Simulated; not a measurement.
# Cs2TeBr6, r2SCAN: a self-consistent calculation at fixed positions

Program: an electronic-structure code (development build), plane waves with its own PAW datasets. The cell is strained, with displaced atoms. It was generated, and needn't be a real material.

## Input

Lengths are in Å, energies in eV and positions fractional. Keys for the starting density, mixing and convergence are left out.

```yaml
crystal:
  lattice:
    - [0.083232, 5.68537, 5.40904]
    - [5.416507, 0.00892, 5.483351]
    - [5.328547, 5.671721, 0.09688]
  atoms:
    - { symbol: Cs, position: [0.200342, 0.259461, 0.274343] }
    - { symbol: Cs, position: [0.739066, 0.763727, 0.729994] }
    - { symbol: Te, position: [0.018199, 0.03845, 0.017605] }
    - { symbol: Br, position: [0.731926, 0.220948, 0.279889] }
    - { symbol: Br, position: [0.221754, 0.767263, 0.234403] }
    - { symbol: Br, position: [0.21179, 0.795619, 0.752694] }
    - { symbol: Br, position: [0.764527, 0.24854, 0.785876] }
    - { symbol: Br, position: [0.227321, 0.246551, 0.779373] }
    - { symbol: Br, position: [0.776021, 0.765367, 0.237546] }
kpoints:
  mp_grid: { grid: [3, 3, 3], shift: [0.5, 0.0, 0.0] }
magnetization:
  spin_polarized: false
scf:
  occupations: { method: fermi_dirac }
  lower_state_search: "off"
hamiltonian:
  pseudopotentials: { kind: paw }
  xc: r2scan
basis:
  ecutwfc: 500
```

## Result

- Free energy: -35132.4359 eV per cell, -3903.6040 eV per atom (its zero depends on the PAW datasets)
- Energy extrapolated to zero smearing: -35132.4359 eV per cell
- Valence electrons: 76
- k-points at the start of the run: 14
- Spin: not polarised

Electrons near each atom are the smooth valence density's integral over a sphere (radii in Å: Cs 1.40, Te 1.40, Br 1.40). The spheres may overlap, only waves up to 11 Å⁻¹ are summed, and the values aren't ionic charges.

| Atom | Electrons |
|---|---|
| Cs 1 | 6.68 |
| Cs 2 | 6.68 |
| Te 3 | 14.26 |
| Br 4 | 6.20 |
| Br 5 | 6.20 |
| Br 6 | 6.10 |
| Br 7 | 6.11 |
| Br 8 | 6.31 |
| Br 9 | 6.12 |

Long-wave Fourier components of the smooth valence density, as the integral over the cell of the density times exp(-iG·r), in electrons:

| h k l | d, Å | Re | Im |
|---|---|---|---|
| 1 1 1 | 6.382 | 16.9 | -5.84 |
| 0 1 0 | 6.369 | 17.5 | -3.21 |
| 1 0 0 | 6.247 | 19.1 | -0.80 |
| 0 0 1 | 6.226 | 14.0 | -1.54 |
| 1 0 1 | 5.674 | 11.8 | -4.81 |
| 1 1 0 | 5.396 | 10.9 | -4.22 |
| 0 1 1 | 5.329 | 10.8 | -3.97 |
| 2 1 1 | 3.918 | 10.2 | -0.68 |
| 0 1 -1 | 3.902 | 11.4 | -1.86 |
| 1 -1 0 | 3.886 | 11.9 | 1.36 |
| 1 1 2 | 3.882 | 10.4 | -4.79 |
| 1 2 1 | 3.853 | 9.37 | -6.52 |
| 1 0 -1 | 3.732 | 11.4 | -0.06 |
| 2 1 2 | 3.399 | 4.34 | -6.29 |

This state isn't known to be the ground state.
